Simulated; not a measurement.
# La2C2N4Br2, revPBE0: a self-consistent calculation at fixed positions

Program: an electronic-structure code (development build), plane waves with its own PAW datasets. The cell is a known structure type with other elements put in, then strained and with its atoms displaced. It was generated, and needn't be a real material.

## Input

Lengths are in Å, energies in eV and positions fractional. Keys for the starting density, mixing and convergence are left out.

```yaml
crystal:
  lattice:
    - [5.529455, 0.065191, 0.01897]
    - [0.049294, 4.160201, 0.03079]
    - [-1.433402, 0.039412, 7.729744]
  atoms:
    - { symbol: La, position: [0.826288, 0.253549, 0.262983] }
    - { symbol: La, position: [0.17448, 0.746504, 0.72758] }
    - { symbol: C, position: [0.651016, 0.277199, 0.642964] }
    - { symbol: C, position: [0.341064, 0.748395, 0.365517] }
    - { symbol: "N", position: [0.566631, 0.745687, 0.344874] }
    - { symbol: "N", position: [0.435754, 0.261072, 0.657882] }
    - { symbol: Br, position: [0.73522, 0.751019, 0.954773] }
    - { symbol: Br, position: [0.245751, 0.254875, 0.056484] }
    - { symbol: "N", position: [0.119909, 0.743932, 0.381965] }
    - { symbol: "N", position: [0.883748, 0.227545, 0.621787] }
kpoints:
  mp_grid: { grid: [2, 3, 2], shift: [0, 0, 0] }
magnetization:
  spin_polarized: false
scf:
  occupations: { method: fermi_dirac }
hamiltonian:
  pseudopotentials: { kind: paw }
  xc: revpbe0
basis:
  ecutwfc: 420
```

## Result

The hybrid ran on the mesh above. Its free energy and density were then corrected to a 4×4×3 mesh, by adding the change that a revPBE run showed between the two meshes.

- Free energy: -20147.2358 eV per cell, -2014.7236 eV per atom (its zero depends on the PAW datasets)
- Valence electrons: 64
- k-points at the start of the run: 8
- Spin: not polarised

Electrons near each atom are the smooth valence density's integral over a sphere (radii in Å: La 1.40, C 1.06, N 1.02, Br 1.40). The spheres may overlap, only waves up to 11 Å⁻¹ are summed, and the values aren't ionic charges.

| Atom | Electrons |
|---|---|
| La 1 | 7.99 |
| La 2 | 7.99 |
| C 3 | 4.90 |
| C 4 | 4.95 |
| N 5 | 5.20 |
| N 6 | 5.34 |
| Br 7 | 6.17 |
| Br 8 | 6.17 |
| N 9 | 5.31 |
| N 10 | 5.14 |

Long-wave Fourier components of the smooth valence density, as its integral over the cell times exp(-iG·r), in electrons:

| h k l | d, Å | Re | Im |
|---|---|---|---|
| 0 0 1 | 7.734 | -7.20 | -0.24 |
| 1 0 0 | 5.439 | 1.36 | -0.11 |
| 1 0 -1 | 4.879 | -3.26 | 0.93 |
| 0 1 0 | 4.159 | -0.86 | 0.09 |
| 1 0 1 | 4.115 | 4.04 | 0.29 |
| 0 0 2 | 3.867 | -7.66 | -1.04 |
| 0 1 1 | 3.686 | 3.21 | -0.43 |
| 0 1 -1 | 3.641 | -3.01 | -0.59 |
| 1 0 -2 | 3.458 | -0.96 | 0.46 |
| 1 1 0 | 3.346 | 8.02 | -0.02 |
| 1 -1 0 | 3.263 | -6.33 | 0.75 |
| 1 1 -1 | 3.187 | -3.84 | -1.40 |
| 1 -1 -1 | 3.143 | 3.13 | -0.04 |
| 1 1 1 | 2.966 | -17.9 | 0.24 |

This state isn't known to be the ground state.
